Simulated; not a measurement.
# Cu4Si2Mg2S8, r2SCAN: a self-consistent calculation at fixed positions

Program: an electronic-structure code (development build), plane waves with its own PAW datasets. The cell is disordered. It was generated, and needn't be a real material.

## Input

Lengths are in Å, energies in eV and positions fractional. Keys for the starting density, mixing and convergence are left out.

```yaml
crystal:
  lattice:
    - [6.539734, -1.142441, 0.803093]
    - [1.033975, 6.547758, -0.399076]
    - [-0.258001, 1.505168, 7.560258]
  atoms:
    - { symbol: Cu, position: [0.289768, 0.253756, 0.695313] }
    - { symbol: Cu, position: [0.922569, 0.716519, 0.384641] }
    - { symbol: Cu, position: [0.851515, 0.323023, 0.21184] }
    - { symbol: Cu, position: [0.225395, 0.055046, 0.37535] }
    - { symbol: Si, position: [0.541246, 0.56242, 0.059447] }
    - { symbol: Si, position: [0.569672, 0.87799, 0.24323] }
    - { symbol: Mg, position: [0.036274, 0.978254, 0.037429] }
    - { symbol: Mg, position: [0.665997, 0.070011, 0.542964] }
    - { symbol: S, position: [0.015234, 0.897012, 0.687655] }
    - { symbol: S, position: [0.647897, 0.931335, 0.904743] }
    - { symbol: S, position: [0.414831, 0.186915, 0.039953] }
    - { symbol: S, position: [0.570764, 0.479481, 0.436416] }
    - { symbol: S, position: [0.230072, 0.474174, 0.285431] }
    - { symbol: S, position: [0.276714, 0.667553, 0.562154] }
    - { symbol: S, position: [0.922937, 0.358597, 0.847396] }
    - { symbol: S, position: [0.70058, 0.64666, 0.704721] }
kpoints:
  mp_grid: { grid: [3, 3, 3], shift: [0.0, 0.5, 0.5] }
magnetization:
  spin_polarized: false
scf:
  occupations: { method: methfessel_paxton, width: 0.0221 }
  lower_state_search: "off"
hamiltonian:
  pseudopotentials: { kind: paw }
  xc: r2scan
basis:
  ecutwfc: 500
```

## Result

- Free energy: -38893.9382 eV per cell, -2430.8711 eV per atom (its zero depends on the PAW datasets)
- Energy extrapolated to zero smearing: -38893.9383 eV per cell
- Valence electrons: 152
- k-points at the start of the run: 14
- Spin: not polarised

Electrons near each atom are the smooth valence density's integral over a sphere (radii in Å: Cu 1.40, Si 1.40, Mg 1.40, S 1.32). The spheres may overlap, only waves up to 11 Å⁻¹ are summed, and the values aren't ionic charges.

| Atom | Electrons |
|---|---|
| Cu 1 | 17.98 |
| Cu 2 | 18.10 |
| Cu 3 | 18.05 |
| Cu 4 | 18.05 |
| Si 5 | 2.80 |
| Si 6 | 2.88 |
| Mg 7 | 8.62 |
| Mg 8 | 8.66 |
| S 9 | 5.10 |
| S 10 | 5.18 |
| S 11 | 5.11 |
| S 12 | 5.13 |
| S 13 | 5.06 |
| S 14 | 5.02 |
| S 15 | 5.04 |
| S 16 | 5.06 |

Long-wave Fourier components of the smooth valence density, as the integral over the cell of the density times exp(-iG·r), in electrons:

| h k l | d, Å | Re | Im |
|---|---|---|---|
| 0 0 1 | 7.638 | -26.8 | -18.6 |
| 1 0 0 | 6.675 | 19.2 | -4.11 |
| 0 1 0 | 6.583 | 12.9 | -18.4 |
| 0 1 1 | 5.341 | 2.19 | -7.85 |
| 1 0 1 | 5.169 | 11.1 | -8.44 |
| 1 0 -1 | 4.894 | -11.6 | 30.1 |
| 1 -1 0 | 4.760 | 18.2 | -25.5 |
| 0 1 -1 | 4.694 | -6.10 | -12.2 |
| 1 1 0 | 4.618 | -15.4 | -5.37 |
| 1 1 1 | 4.199 | -4.73 | -25.1 |
| 1 -1 -1 | 4.142 | 5.49 | -1.02 |
| 1 -1 1 | 3.944 | -20.3 | 35.7 |
| 0 0 2 | 3.819 | -12.2 | 7.88 |
| 1 1 -1 | 3.743 | 31.4 | 2.05 |

This state isn't known to be the ground state.
